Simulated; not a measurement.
# Ni2Cl4, PBE: a self-consistent calculation at fixed positions

Program: an electronic-structure code (development build), plane waves with its own PAW datasets. The cell is a known structure type with other elements put in, at an estimated volume. It was generated, and needn't be a real material.

## Input

Lengths are in Å, energies in eV and positions fractional. Keys for the starting density, mixing and convergence are left out.

```yaml
crystal:
  lattice:
    - [3.77921, 0.0, 0.0]
    - [0.0, 3.313008, 0.0]
    - [0.0, 0.0, 10.911105]
  atoms:
    - { symbol: Ni, position: [0.0, 0.5, 0.0], spin: 2, spin_axis: [0.44721, 0.0, 0.89443] }
    - { symbol: Ni, position: [0.5, 0.0, 0.5], spin: 2, spin_axis: [0.44721, 0.0, -0.89443] }
    - { symbol: Cl, position: [0.173, 0.0, 0.132] }
    - { symbol: Cl, position: [0.327, 0.5, 0.632] }
    - { symbol: Cl, position: [0.673, 0.5, 0.368] }
    - { symbol: Cl, position: [0.827, 0.0, 0.868] }
kpoints:
  mp_grid: { grid: [5, 5, 2], shift: [0.0, 0.5, 0.5] }
magnetization:
  noncollinear: true
  spin_orbit: false
scf:
  occupations: { method: fermi_dirac, width: 0.0642 }
hamiltonian:
  pseudopotentials: { kind: paw }
  xc: pbe
basis:
  ecutwfc: 420
```

## Result

- Free energy: -16000.0444 eV per cell, -2666.6741 eV per atom (its zero depends on the PAW datasets)
- Energy extrapolated to zero smearing: -16000.0277 eV per cell
- Valence electrons: 64
- k-points at the start of the run: 9
- Spin: spinor wavefunctions
- Total spin moment of the cell: about (0.1, 0.0, 0.0) μB

Electrons near each atom are the smooth valence density's integral over a sphere (radii in Å: Ni 1.38, Cl 1.28). The spheres may overlap, only waves up to 11 Å⁻¹ are summed, and the values aren't ionic charges. The spin moments are the program's own, under a smooth weight round each atom that overlaps its neighbours', so an atom can show some of a neighbour's spin and they needn't add up to the total.

| Atom | Electrons | Spin moment (x, y, z), μB |
|---|---|---|
| Ni 1 | 17.48 | 0.03, 0.00, 0.01 |
| Ni 2 | 17.48 | 0.03, 0.00, -0.01 |
| Cl 3 | 6.18 | 0.00, 0.00, 0.00 |
| Cl 4 | 6.18 | 0.00, 0.00, 0.00 |
| Cl 5 | 6.18 | 0.00, 0.00, 0.00 |
| Cl 6 | 6.18 | 0.00, 0.00, 0.00 |

Long-wave Fourier components of the smooth valence density, as the integral over the cell of the density times exp(-iG·r), in electrons:

| h k l | d, Å | Re | Im |
|---|---|---|---|
| 0 0 2 | 5.456 | 30.5 | 0.00 |
| 1 0 1 | 3.571 | 34.3 | 0.00 |
| 1 0 -1 | 3.571 | 34.3 | 0.00 |
| 0 1 1 | 3.170 | -17.5 | 0.00 |
| 0 1 -1 | 3.170 | -17.5 | 0.00 |
| 1 0 2 | 3.107 | -12.7 | 0.00 |
| 1 0 -2 | 3.107 | 12.7 | 0.00 |
| 0 0 4 | 2.728 | 14.0 | 0.00 |
| 1 0 3 | 2.621 | 21.1 | 0.00 |
| 1 0 -3 | 2.621 | 21.1 | 0.00 |
| 1 1 0 | 2.491 | -19.9 | 0.00 |
| 1 -1 0 | 2.491 | -19.9 | 0.00 |
| 0 1 3 | 2.449 | -32.1 | 0.00 |
| 0 1 -3 | 2.449 | -32.1 | 0.00 |

This state isn't known to be the ground state.
